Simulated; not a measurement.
# Bi2YIO4, Hartree-Fock: a self-consistent calculation at fixed positions

Program: an electronic-structure code (development build), plane waves with its own PAW datasets. The cell is strained, with displaced atoms. It was generated, and needn't be a real material.

## Input

Lengths are in Å, energies in eV and positions fractional. Keys for the starting density, mixing and convergence are left out.

```yaml
crystal:
  lattice:
    - [3.758606, 0.029304, -0.226097]
    - [0.029304, 4.111198, -0.113104]
    - [-0.554091, -0.277182, 9.933645]
  atoms:
    - { symbol: Bi, position: [0.496779, 0.521036, 0.738721] }
    - { symbol: Bi, position: [0.484707, 0.491552, 0.256614] }
    - { symbol: "Y", position: [0.002018, 0.04402, 0.997171] }
    - { symbol: I, position: [0.961123, 0.006121, 0.499993] }
    - { symbol: O, position: [0.581713, 0.003044, 0.867119] }
    - { symbol: O, position: [0.003339, 0.445541, 0.861251] }
    - { symbol: O, position: [0.506478, 0.079921, 0.148855] }
    - { symbol: O, position: [0.998986, 0.471111, 0.137615] }
kpoints:
  mp_grid: { grid: [3, 3, 1], shift: [0, 0, 0] }
magnetization:
  spin_polarized: false
scf:
  occupations: { method: cold, width: 0.269 }
hamiltonian:
  pseudopotentials: { kind: paw }
  xc: hf
basis:
  ecutwfc: 420
```

## Result

The hybrid ran on the mesh above. Its free energy and density were then corrected to a 5×5×2 mesh, by adding the change that a PBE run showed between the two meshes.

- Free energy: -38015.9242 eV per cell, -4751.9905 eV per atom (its zero depends on the PAW datasets)
- Valence electrons: 82
- k-points at the start of the run: 5
- Spin: not polarised

Electrons near each atom are the smooth valence density's integral over a sphere (radii in Å: Bi 1.40, Y 1.40, I 1.40, O 0.95). The spheres may overlap, only waves up to 11 Å⁻¹ are summed, and the values aren't ionic charges.

| Atom | Electrons |
|---|---|
| Bi 1 | 12.43 |
| Bi 2 | 12.82 |
| Y 3 | 9.12 |
| I 4 | 15.19 |
| O 5 | 5.89 |
| O 6 | 5.82 |
| O 7 | 5.91 |
| O 8 | 5.88 |

Long-wave Fourier components of the smooth valence density, as the integral over the cell of the density times exp(-iG·r), in electrons:

| h k l | d, Å | Re | Im |
|---|---|---|---|
| 0 0 1 | 9.872 | 7.48 | -0.25 |
| 0 0 2 | 4.936 | -4.57 | -0.17 |
| 0 1 0 | 4.106 | -0.82 | -7.01 |
| 0 1 -1 | 3.866 | -1.89 | -5.35 |
| 1 0 0 | 3.740 | -0.05 | 4.42 |
| 0 1 1 | 3.721 | -7.70 | -4.13 |
| 1 0 -1 | 3.639 | -1.12 | -2.10 |
| 1 0 1 | 3.371 | -5.32 | -0.06 |
| 0 0 3 | 3.291 | -19.3 | 1.69 |
| 0 1 -2 | 3.244 | 34.0 | -3.15 |
| 1 0 -2 | 3.161 | 34.4 | 2.13 |
| 0 1 2 | 3.076 | 29.8 | 0.10 |
| 1 0 2 | 2.829 | 27.0 | 3.70 |
| 1 1 0 | 2.779 | 11.9 | 3.07 |

This state isn't known to be the ground state.
